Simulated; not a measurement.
# PdTlO2, r2SCANh: a self-consistent calculation at fixed positions

Program: an electronic-structure code (development build), plane waves with its own PAW datasets. The cell is a known structure type with other elements put in, at an estimated volume. It was generated, and needn't be a real material.

## Input

Lengths are in Å, energies in eV and positions fractional. Keys for the starting density, mixing and convergence are left out.

```yaml
crystal:
  lattice:
    - [3.418939, 0.0, 0.0]
    - [-1.709469, 2.96089, 0.0]
    - [0.0, -1.973923, 6.361639]
  atoms:
    - { symbol: Pd, position: [0.5, 0.0, 0.5], spin: 1.0 }
    - { symbol: Tl, position: [0.0, 0.0, 0.0] }
    - { symbol: O, position: [0.111, 0.222, 0.333] }
    - { symbol: O, position: [0.889, 0.778, 0.667] }
kpoints:
  mp_grid: { grid: [6, 6, 3], shift: [0, 0, 0] }
magnetization:
  spin_polarized: true
scf:
  occupations: { method: fermi_dirac }
hamiltonian:
  pseudopotentials: { kind: paw }
  xc: r2scanh
basis:
  ecutwfc: 500
```

## Result

- Free energy: -19574.8847 eV per cell, -4893.7212 eV per atom (its zero depends on the PAW datasets)
- Energy extrapolated to zero smearing: -19574.8670 eV per cell
- Valence electrons: 43
- k-points at the start of the run: 34
- Spin: collinear
- Total spin moment of the cell: about 1.0 μB

Electrons near each atom are the smooth valence density's integral over a sphere (radii in Å: Pd 1.40, Tl 1.40, O 0.95). The spheres may overlap, only waves up to 11 Å⁻¹ are summed, and the values aren't ionic charges. The spin moments are the program's own, from other spheres that don't overlap.

| Atom | Electrons | Spin moment, μB |
|---|---|---|
| Pd 1 | 16.97 | 1.02 |
| Tl 2 | 11.33 | -0.03 |
| O 3 | 5.58 | 0.04 |
| O 4 | 5.58 | 0.04 |

Long-wave Fourier components of the smooth valence density, as its integral over the cell times exp(-iG·r), in electrons:

| h k l | d, Å | Re | Im |
|---|---|---|---|
| 0 0 1 | 6.362 | -10.8 | 0.00 |
| 0 0 2 | 3.181 | 14.6 | 0.00 |
| 0 1 -1 | 2.926 | 2.10 | 0.00 |
| 1 0 0 | 2.926 | 2.10 | 0.00 |
| 1 -1 0 | 2.926 | 2.10 | 0.00 |
| 0 1 0 | 2.828 | 19.0 | 0.00 |
| 1 -1 1 | 2.828 | 19.0 | 0.00 |
| 1 0 -1 | 2.828 | 19.0 | 0.00 |
| 0 1 -2 | 2.516 | 8.23 | 0.00 |
| 1 0 1 | 2.516 | 8.23 | 0.00 |
| 1 -1 -1 | 2.516 | 8.23 | 0.00 |
| 0 1 1 | 2.340 | -10.8 | 0.00 |
| 1 0 -2 | 2.340 | -10.8 | 0.00 |
| 1 -1 2 | 2.340 | -10.8 | 0.00 |

This state isn't known to be the ground state.
